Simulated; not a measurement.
# Sn4Ir4, a composed functional: a self-consistent calculation at fixed positions

Program: an electronic-structure code (development build), plane waves with its own PAW datasets. The cell is a known structure type with other elements put in, at an estimated volume. It was generated, and needn't be a real material.

## Input

Lengths are in Å, energies in eV and positions fractional. Keys for the starting density, mixing and convergence are left out.

```yaml
crystal:
  lattice:
    - [6.14582341, 0.0, 0.0]
    - [0.0, 3.55060071, 0.0]
    - [0.0, 0.0, 6.93644266]
  atoms:
    - { symbol: Sn, position: [0.19, 0.25, 0.57] }
    - { symbol: Sn, position: [0.31, 0.75, 0.07] }
    - { symbol: Sn, position: [0.69, 0.25, 0.93] }
    - { symbol: Sn, position: [0.81, 0.75, 0.43] }
    - { symbol: Ir, position: [0.005, 0.25, 0.2] }
    - { symbol: Ir, position: [0.495, 0.75, 0.7] }
    - { symbol: Ir, position: [0.505, 0.25, 0.3] }
    - { symbol: Ir, position: [0.995, 0.75, 0.8] }
kpoints:
  mp_grid: { grid: [3, 5, 3], shift: [0.5, 0.5, 0.5] }
magnetization:
  spin_polarized: false
scf:
  occupations: { method: fermi_dirac, width: 0.0141 }
  lower_state_search: "off"
hamiltonian:
  pseudopotentials: { kind: paw }
  xc: { exchange: { b88: 0.52, pbe: 0.48 }, correlation: pbe }
basis:
  ecutwfc: 420
```

## Result

- Free energy: -71962.6918 eV per cell, -8995.3365 eV per atom (its zero depends on the PAW datasets)
- Energy extrapolated to zero smearing: -71962.6898 eV per cell
- Valence electrons: 124
- k-points at the start of the run: 12
- Spin: not polarised

Electrons near each atom are the smooth valence density's integral over a sphere (radii in Å: Sn 1.40, Ir 1.40). The spheres may overlap, only waves up to 11 Å⁻¹ are summed, and the values aren't ionic charges.

| Atom | Electrons |
|---|---|
| Sn 1 | 12.49 |
| Sn 2 | 12.49 |
| Sn 3 | 12.49 |
| Sn 4 | 12.49 |
| Ir 5 | 15.99 |
| Ir 6 | 15.99 |
| Ir 7 | 15.99 |
| Ir 8 | 15.99 |

Long-wave Fourier components of the smooth valence density, as the integral over the cell of the density times exp(-iG·r), in electrons:

| h k l | d, Å | Re | Im |
|---|---|---|---|
| 1 0 1 | 4.600 | 2.25 | 0.00 |
| 1 0 -1 | 4.600 | 2.25 | 0.00 |
| 0 0 2 | 3.468 | -13.6 | 0.00 |
| 0 1 1 | 3.161 | -25.3 | 0.00 |
| 0 1 -1 | 3.161 | 25.3 | 0.00 |
| 2 0 0 | 3.073 | 16.6 | 0.00 |
| 1 0 2 | 3.021 | -24.1 | 0.00 |
| 1 0 -2 | 3.021 | 24.1 | 0.00 |
| 1 1 1 | 2.811 | 25.4 | 0.00 |
| 1 1 -1 | 2.811 | 25.4 | 0.00 |
| 1 -1 1 | 2.811 | -25.4 | 0.00 |
| 1 -1 -1 | 2.811 | -25.4 | 0.00 |
| 2 0 1 | 2.810 | 6.75 | 0.00 |
| 2 0 -1 | 2.810 | -6.75 | 0.00 |

This state isn't known to be the ground state.
